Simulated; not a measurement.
# CaPd2As2, PBE: a self-consistent calculation at fixed positions

Program: an electronic-structure code (development build), plane waves with its own PAW datasets. The cell is a known structure type with other elements put in, at an estimated volume. It was generated, and needn't be a real material.

## Input

Lengths are in Å, energies in eV and positions fractional. Keys for the starting density, mixing and convergence are left out.

```yaml
crystal:
  lattice:
    - [2.173709, 3.764973, 0.0]
    - [-2.173709, 3.764973, 0.0]
    - [0.0, 0.0, 7.142185]
  atoms:
    - { symbol: Ca, position: [0.0, 0.0, 0.0] }
    - { symbol: Pd, position: [0.3333, 0.3334, 0.6342] }
    - { symbol: Pd, position: [0.6667, 0.6666, 0.3658] }
    - { symbol: As, position: [0.3333, 0.3334, 0.2507] }
    - { symbol: As, position: [0.6667, 0.6666, 0.7493] }
kpoints:
  mp_grid: { grid: [5, 5, 3], shift: [0.0, 0.0, 0.5] }
magnetization:
  spin_polarized: false
scf:
  occupations: { method: methfessel_paxton, width: 0.0394 }
  lower_state_search: "off"
hamiltonian:
  pseudopotentials: { kind: paw }
  xc: pbe
basis:
  ecutwfc: 420
```

## Result

- Free energy: -25477.4965 eV per cell, -5095.4993 eV per atom (its zero depends on the PAW datasets)
- Energy extrapolated to zero smearing: -25477.4963 eV per cell
- Valence electrons: 76
- k-points at the start of the run: 24
- Spin: not polarised

Electrons near each atom are the smooth valence density's integral over a sphere (radii in Å: Ca 1.40, Pd 1.40, As 1.40). The spheres may overlap, only waves up to 11 Å⁻¹ are summed, and the values aren't ionic charges.

| Atom | Electrons |
|---|---|
| Ca 1 | 8.39 |
| Pd 2 | 17.11 |
| Pd 3 | 17.11 |
| As 4 | 13.98 |
| As 5 | 13.98 |

Long-wave Fourier components of the smooth valence density, as its integral over the cell times exp(-iG·r), in electrons:

| h k l | d, Å | Re | Im |
|---|---|---|---|
| 0 0 1 | 7.142 | -13.5 | 0.00 |
| 0 1 0 | 3.765 | -18.3 | 0.00 |
| 1 1 0 | 3.765 | -18.3 | 0.00 |
| 1 0 0 | 3.765 | -18.3 | 0.00 |
| 0 0 2 | 3.571 | -18.9 | 0.00 |
| 0 1 1 | 3.331 | 12.1 | 0.00 |
| 0 1 -1 | 3.331 | 16.6 | 0.00 |
| 1 1 1 | 3.331 | 16.6 | 0.00 |
| 1 1 -1 | 3.331 | 12.1 | 0.00 |
| 1 0 1 | 3.331 | 12.1 | 0.00 |
| 1 0 -1 | 3.331 | 16.6 | 0.00 |
| 0 1 2 | 2.591 | -2.28 | 0.00 |
| 0 1 -2 | 2.591 | 32.5 | 0.00 |
| 1 0 2 | 2.591 | -2.29 | 0.00 |

This state isn't known to be the ground state.
